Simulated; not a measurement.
# Ag2O4Rb2, r2SCAN: a self-consistent calculation at fixed positions

Program: an electronic-structure code (development build), plane waves with its own PAW datasets. The cell is a known structure type with other elements put in, at an estimated volume, with no exact symmetry. It was generated, and needn't be a real material.

## Input

Lengths are in Å, energies in eV and positions fractional. Keys for the starting density, mixing and convergence are left out.

```yaml
crystal:
  lattice:
    - [4.88554847, 0.0018745, -0.01171959]
    - [2.44041674, -6.20871519, 0.03917826]
    - [0.01331371, 0.04069212, -5.51064297]
  atoms:
    - { symbol: Ag, position: [0.037745, 0.982562, 0.73351] }
    - { symbol: Ag, position: [0.975143, 0.031487, 0.235714] }
    - { symbol: O, position: [0.063032, 0.80873, 0.987971] }
    - { symbol: O, position: [0.880088, 0.2327, 0.495104] }
    - { symbol: O, position: [0.913165, 0.201897, 0.993151] }
    - { symbol: O, position: [0.086227, 0.805177, 0.487082] }
    - { symbol: Rb, position: [0.29499, 0.400413, 0.719171] }
    - { symbol: Rb, position: [0.690582, 0.624946, 0.248419] }
kpoints:
  mp_grid: { grid: [4, 3, 3], shift: [0.0, 0.0, 0.0] }
magnetization:
  spin_polarized: false
scf:
  occupations: { method: fermi_dirac, width: 0.0514 }
  lower_state_search: "off"
hamiltonian:
  pseudopotentials: { kind: paw }
  xc: r2scan
basis:
  ecutwfc: 500
```

## Result

- Free energy: -24031.3086 eV per cell, -3003.9136 eV per atom (its zero depends on the PAW datasets)
- Energy extrapolated to zero smearing: -24031.3086 eV per cell
- Valence electrons: 80
- k-points at the start of the run: 19
- Spin: not polarised

Electrons near each atom are the smooth valence density's integral over a sphere (radii in Å: Ag 1.40, O 0.95, Rb 1.40). The spheres may overlap, only waves up to 11 Å⁻¹ are summed, and the values aren't ionic charges.

| Atom | Electrons |
|---|---|
| Ag 1 | 19.36 |
| Ag 2 | 19.40 |
| O 3 | 5.77 |
| O 4 | 5.68 |
| O 5 | 5.84 |
| O 6 | 5.82 |
| Rb 7 | 7.47 |
| Rb 8 | 7.47 |

Long-wave Fourier components of the smooth valence density, as the integral over the cell of the density times exp(-iG·r), in electrons:

| h k l | d, Å | Re | Im |
|---|---|---|---|
| 0 1 0 | 6.209 | 28.8 | -1.06 |
| 0 0 1 | 5.510 | -1.51 | -0.11 |
| 1 0 0 | 4.547 | 44.6 | 0.23 |
| 1 1 0 | 4.545 | 42.4 | -2.25 |
| 0 1 -1 | 4.152 | -1.25 | 0.73 |
| 0 1 1 | 4.092 | 4.67 | 0.16 |
| 1 0 1 | 3.524 | 15.7 | 1.61 |
| 1 1 -1 | 3.508 | 7.66 | -0.64 |
| 1 1 1 | 3.505 | -8.39 | -0.21 |
| 1 0 -1 | 3.490 | -13.6 | 1.02 |
| 1 -1 0 | 3.159 | 26.7 | 0.05 |
| 1 2 0 | 3.157 | 25.0 | -3.65 |
| 0 2 0 | 3.105 | 10.1 | 0.11 |
| 1 -1 1 | 2.758 | 5.71 | 0.55 |

This state isn't known to be the ground state.
